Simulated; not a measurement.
# O2BiSr2, HSE06 with spin-orbit coupling: a self-consistent calculation at fixed positions

Program: an electronic-structure code (development build), plane waves with its own PAW datasets. The cell is a known structure type with other elements put in, at an estimated volume. It was generated, and needn't be a real material.

## Input

Lengths are in Å, energies in eV and positions fractional. Keys for the starting density, mixing and convergence are left out.

```yaml
crystal:
  lattice:
    - [0.0, 4.108399, 0.0]
    - [4.108399, 0.0, 0.0]
    - [2.054199, 2.054199, -6.852053]
  atoms:
    - { symbol: O, position: [0.136, 0.136, 0.728] }
    - { symbol: O, position: [0.864, 0.864, 0.272] }
    - { symbol: Bi, position: [0.0, 0.0, 0.0] }
    - { symbol: Sr, position: [0.343, 0.343, 0.314] }
    - { symbol: Sr, position: [0.657, 0.657, 0.686] }
kpoints:
  mp_grid: { grid: [3, 3, 2], shift: [0, 0, 0] }
magnetization:
  noncollinear: true
  spin_orbit: true
scf:
  occupations: { method: fermi_dirac }
hamiltonian:
  pseudopotentials: { kind: paw_fr }
  xc: hse06
basis:
  ecutwfc: 420
```

## Result

The hybrid ran on the mesh above. Its free energy and density were then corrected to a 5×5×3 mesh, by adding the change that a PBE run showed between the two meshes.

- Free energy: -20637.8310 eV per cell, -4127.5662 eV per atom (its zero depends on the PAW datasets)
- Valence electrons: 47
- k-points at the start of the run: 8
- Spin: spinor wavefunctions, with every site's spin moment under 0.01 μB

Electrons near each atom are the smooth valence density's integral over a sphere (radii in Å: O 0.95, Bi 1.40, Sr 1.40). The spheres may overlap, only waves up to 11 Å⁻¹ are summed, and the values aren't ionic charges.

| Atom | Electrons |
|---|---|
| O 1 | 5.76 |
| O 2 | 5.76 |
| Bi 3 | 13.62 |
| Sr 4 | 7.98 |
| Sr 5 | 7.98 |

Long-wave Fourier components of the smooth valence density, as its integral over the cell times exp(-iG·r), in electrons:

| h k l | d, Å | Re | Im |
|---|---|---|---|
| 0 0 1 | 6.852 | 5.16 | 0.00 |
| 0 1 0 | 3.935 | 10.2 | 0.00 |
| 0 1 1 | 3.935 | 10.2 | 0.00 |
| 1 0 0 | 3.935 | 10.2 | 0.00 |
| 1 0 1 | 3.935 | 10.2 | 0.00 |
| 0 0 2 | 3.426 | -7.46 | 0.00 |
| 0 1 2 | 3.055 | 9.48 | 0.00 |
| 0 1 -1 | 3.055 | 9.48 | 0.00 |
| 1 0 2 | 3.055 | 9.48 | 0.00 |
| 1 0 -1 | 3.055 | 9.48 | 0.00 |
| 1 1 1 | 2.905 | 25.4 | 0.00 |
| 1 -1 0 | 2.905 | 25.4 | 0.00 |
| 1 1 0 | 2.675 | 2.39 | 0.00 |
| 1 1 2 | 2.675 | 2.39 | 0.00 |

This state isn't known to be the ground state.
